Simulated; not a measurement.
# I4Ba4H4, r2SCAN: a self-consistent calculation at fixed positions

Program: an electronic-structure code (development build), plane waves with its own PAW datasets. The cell is a slab in vacuum. It was generated, and needn't be a real material.

## Input

Lengths are in Å, energies in eV and positions fractional. Keys for the starting density, mixing and convergence are left out.

```yaml
crystal:
  lattice:
    - [7.681393, 0.0, 0.0]
    - [0.031925, 4.692479, 0.0]
    - [0.0, 0.0, 24.1780392]
  atoms:
    - { symbol: I, position: [0.651525, 0.222018, 0.44483835] }
    - { symbol: I, position: [0.623448, 0.270754, 0.64746142] }
    - { symbol: I, position: [0.353758, 0.805847, 0.35359844] }
    - { symbol: I, position: [0.350305, 0.773169, 0.55217388] }
    - { symbol: Ba, position: [0.174964, 0.214967, 0.44097437] }
    - { symbol: Ba, position: [0.16297, 0.242447, 0.64136321] }
    - { symbol: Ba, position: [0.821514, 0.741694, 0.35251758] }
    - { symbol: Ba, position: [0.791953, 0.787857, 0.55283053] }
    - { symbol: H, position: [0.98703, 0.804292, 0.44468317] }
    - { symbol: H, position: [0.976736, 0.741428, 0.6484413] }
    - { symbol: H, position: [0.016886, 0.279828, 0.3515587] }
    - { symbol: H, position: [0.987819, 0.245023, 0.54387195] }
kpoints:
  mp_grid: { grid: [3, 4, 1], shift: [0.0, 0.0, 0.0] }
magnetization:
  spin_polarized: false
scf:
  occupations: { method: fermi_dirac }
  lower_state_search: "off"
hamiltonian:
  pseudopotentials: { kind: paw }
  xc: r2scan
efield:
  axis: 3
  dipole_correction: true
basis:
  ecutwfc: 500
```

## Result

- Free energy: -54048.2654 eV per cell, -4504.0221 eV per atom (its zero depends on the PAW datasets)
- Energy extrapolated to zero smearing: -54048.2654 eV per cell
- Valence electrons: 112
- k-points at the start of the run: 7
- Spin: not polarised

Electrons near each atom are the smooth valence density's integral over a sphere (radii in Å: I 1.40, Ba 1.40, H 0.66). The spheres may overlap, only waves up to 11 Å⁻¹ are summed, and the values aren't ionic charges.

| Atom | Electrons |
|---|---|
| I 1 | 15.17 |
| I 2 | 15.14 |
| I 3 | 15.16 |
| I 4 | 15.17 |
| Ba 5 | 7.35 |
| Ba 6 | 7.31 |
| Ba 7 | 7.31 |
| Ba 8 | 7.32 |
| H 9 | 0.65 |
| H 10 | 0.62 |
| H 11 | 0.63 |
| H 12 | 0.63 |

Long-wave Fourier components of the smooth valence density, as the integral over the cell of the density times exp(-iG·r), in electrons:

| h k l | d, Å | Re | Im |
|---|---|---|---|
| 0 0 1 | 24.178 | -85.7 | -0.88 |
| 0 0 2 | 12.089 | 27.4 | 1.06 |
| 0 0 3 | 8.059 | 20.4 | -0.54 |
| 1 0 0 | 7.681 | -21.2 | -0.22 |
| 1 0 1 | 7.321 | 11.2 | -1.46 |
| 1 0 -1 | 7.321 | 21.0 | 1.62 |
| 1 0 2 | 6.483 | -1.66 | 2.28 |
| 1 0 -2 | 6.483 | -7.80 | -1.54 |
| 0 0 4 | 6.045 | -30.4 | -0.13 |
| 1 0 3 | 5.560 | 1.54 | -2.16 |
| 1 0 -3 | 5.560 | -10.6 | 0.04 |
| 0 0 5 | 4.836 | 10.4 | 0.55 |
| 1 0 4 | 4.750 | -10.3 | 1.69 |
| 1 0 -4 | 4.750 | 22.6 | 1.35 |

This state isn't known to be the ground state.
